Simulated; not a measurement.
# Cl4Se2Yb3, PBE: a self-consistent calculation at fixed positions

Program: an electronic-structure code (development build), plane waves with its own PAW datasets. The cell is a known structure type with other elements put in, then strained and with its atoms displaced. It was generated, and needn't be a real material.

## Input

Lengths are in Å, energies in eV and positions fractional. Keys for the starting density, mixing and convergence are left out.

```yaml
crystal:
  lattice:
    - [-0.026082, 4.434122, 0.042623]
    - [4.48897, -0.026082, -0.052338]
    - [2.359646, 2.099615, -10.462973]
  atoms:
    - { symbol: Cl, position: [0.921345, 0.450405, 0.165421] }
    - { symbol: Cl, position: [0.419089, 0.92316, 0.174517] }
    - { symbol: Cl, position: [0.129923, 0.63952, 0.829348] }
    - { symbol: Cl, position: [0.595852, 0.037229, 0.829755] }
    - { symbol: Se, position: [0.176726, 0.196782, 0.623467] }
    - { symbol: Se, position: [0.78733, 0.814777, 0.395492] }
    - { symbol: Yb, position: [0.04923, 0.997825, 0.988008] }
    - { symbol: Yb, position: [0.327707, 0.325823, 0.325267] }
    - { symbol: Yb, position: [0.645919, 0.635461, 0.692488] }
kpoints:
  mp_grid: { grid: [4, 4, 2], shift: [0.5, 0.0, 0.0] }
magnetization:
  spin_polarized: false
scf:
  occupations: { method: fermi_dirac }
  lower_state_search: "off"
hamiltonian:
  pseudopotentials: { kind: paw }
  xc: pbe
basis:
  ecutwfc: 420
```

## Result

- Free energy: -56655.4811 eV per cell, -6295.0535 eV per atom (its zero depends on the PAW datasets)
- Energy extrapolated to zero smearing: -56655.2142 eV per cell
- Valence electrons: 132
- k-points at the start of the run: 16
- Spin: not polarised

Electrons near each atom are the smooth valence density's integral over a sphere (radii in Å: Cl 1.28, Se 1.40, Yb 1.40). The spheres may overlap, only waves up to 11 Å⁻¹ are summed, and the values aren't ionic charges.

| Atom | Electrons |
|---|---|
| Cl 1 | 6.31 |
| Cl 2 | 6.32 |
| Cl 3 | 6.41 |
| Cl 4 | 6.40 |
| Se 5 | 14.95 |
| Se 6 | 14.91 |
| Yb 7 | 22.01 |
| Yb 8 | 21.92 |
| Yb 9 | 22.04 |

Long-wave Fourier components of the smooth valence density, as its integral over the cell times exp(-iG·r), in electrons:

| h k l | d, Å | Re | Im |
|---|---|---|---|
| 0 0 1 | 10.454 | -6.37 | 4.15 |
| 0 0 2 | 5.227 | -15.3 | 5.59 |
| 0 1 1 | 4.409 | 6.69 | 2.77 |
| 0 1 0 | 4.367 | 8.69 | 0.81 |
| 1 0 0 | 4.354 | 5.91 | -7.56 |
| 1 0 1 | 4.320 | 7.58 | -5.45 |
| 0 1 2 | 3.815 | 30.7 | 6.76 |
| 1 0 -1 | 3.774 | 31.1 | -5.44 |
| 0 1 -1 | 3.733 | 33.7 | 4.75 |
| 1 0 2 | 3.708 | 33.7 | -3.95 |
| 0 0 3 | 3.485 | 46.3 | -4.02 |
| 1 -1 0 | 3.172 | 57.3 | -2.99 |
| 1 1 1 | 3.136 | 58.0 | 4.25 |
| 0 1 3 | 3.096 | 27.3 | -2.23 |

This state isn't known to be the ground state.
